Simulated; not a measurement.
# Mn2V2O7, PBE +U: a self-consistent calculation at fixed positions

Program: an electronic-structure code (development build), plane waves with its own PAW datasets. The cell matches entry 9009314 of the Crystallography Open Database, at 1.030 times its volume per atom.

## Input

Lengths are in Å, energies in eV and positions fractional. Keys for the starting density, mixing and convergence are left out.

```yaml
crystal:
  lattice:
    - [3.39311621, 4.40312252, 0.0]
    - [3.39311621, -4.40312252, 0.0]
    - [1.17940457, 0.0, -4.87505807]
  atoms:
    - { symbol: Mn, position: [0.311, 0.689, 0.5] }
    - { symbol: Mn, position: [0.689, 0.311, 0.5] }
    - { symbol: V, position: [0.239, 0.239, 0.097] }
    - { symbol: V, position: [0.761, 0.761, 0.903] }
    - { symbol: O, position: [0.0, 0.0, 0.0] }
    - { symbol: O, position: [0.41, 0.41, 0.781] }
    - { symbol: O, position: [0.59, 0.59, 0.219] }
    - { symbol: O, position: [0.392, 0.07, 0.286] }
    - { symbol: O, position: [0.93, 0.608, 0.714] }
    - { symbol: O, position: [0.608, 0.93, 0.714] }
    - { symbol: O, position: [0.07, 0.392, 0.286] }
kpoints:
  mp_grid: { grid: [4, 4, 4], shift: [0.0, 0.0, 0.0] }
magnetization:
  spin_polarized: true
scf:
  occupations: { method: methfessel_paxton, width: 0.0708 }
hamiltonian:
  pseudopotentials: { kind: paw }
  xc: pbe
  hubbard:
    projectors: all-electron-ortho-atomic
    sites: [{ species: V, l: d, u_eff: 5.39 }]
basis:
  ecutwfc: 420
```

## Result

- Free energy: -17588.3059 eV per cell, -1598.9369 eV per atom (its zero depends on the PAW datasets)
- Energy extrapolated to zero smearing: -17588.3059 eV per cell
- Valence electrons: 98
- k-points at the start of the run: 24
- Spin: collinear
- Total spin moment of the cell: about 10.0 μB

Electrons near each atom are the smooth valence density's integral over a sphere (radii in Å: Mn 1.40, V 1.40, O 0.95). The spheres may overlap, only waves up to 11 Å⁻¹ are summed, and the values aren't ionic charges. The spin moments are the program's own, from other spheres that don't overlap.

| Atom | Electrons | Spin moment, μB |
|---|---|---|
| Mn 1 | 13.98 | 4.01 |
| Mn 2 | 13.98 | 4.01 |
| V 3 | 14.46 | 0.36 |
| V 4 | 14.46 | 0.36 |
| O 5 | 5.76 | -0.06 |
| O 6 | 5.75 | -0.01 |
| O 7 | 5.75 | -0.01 |
| O 8 | 5.73 | -0.03 |
| O 9 | 5.73 | -0.03 |
| O 10 | 5.73 | -0.03 |
| O 11 | 5.73 | -0.03 |

Long-wave Fourier components of the smooth valence density, as its integral over the cell times exp(-iG·r), in electrons:

| h k l | d, Å | Re | Im |
|---|---|---|---|
| 0 1 0 | 5.279 | -10.5 | 0.00 |
| 1 0 0 | 5.279 | -10.5 | 0.00 |
| 0 0 1 | 4.875 | -5.39 | 0.00 |
| 1 -1 0 | 4.403 | 9.12 | 0.00 |
| 0 1 1 | 3.974 | -3.01 | 0.00 |
| 1 0 1 | 3.974 | -3.01 | 0.00 |
| 1 1 0 | 3.298 | -5.23 | 0.00 |
| 0 1 -1 | 3.287 | 26.5 | 0.00 |
| 1 0 -1 | 3.287 | 26.5 | 0.00 |
| 1 -1 1 | 3.268 | 37.9 | 0.00 |
| 1 -1 -1 | 3.268 | 37.9 | 0.00 |
| 1 1 1 | 3.090 | -38.7 | 0.00 |
| 1 -2 0 | 2.682 | 13.8 | 0.00 |
| 2 -1 0 | 2.682 | 13.8 | 0.00 |

This state isn't known to be the ground state.
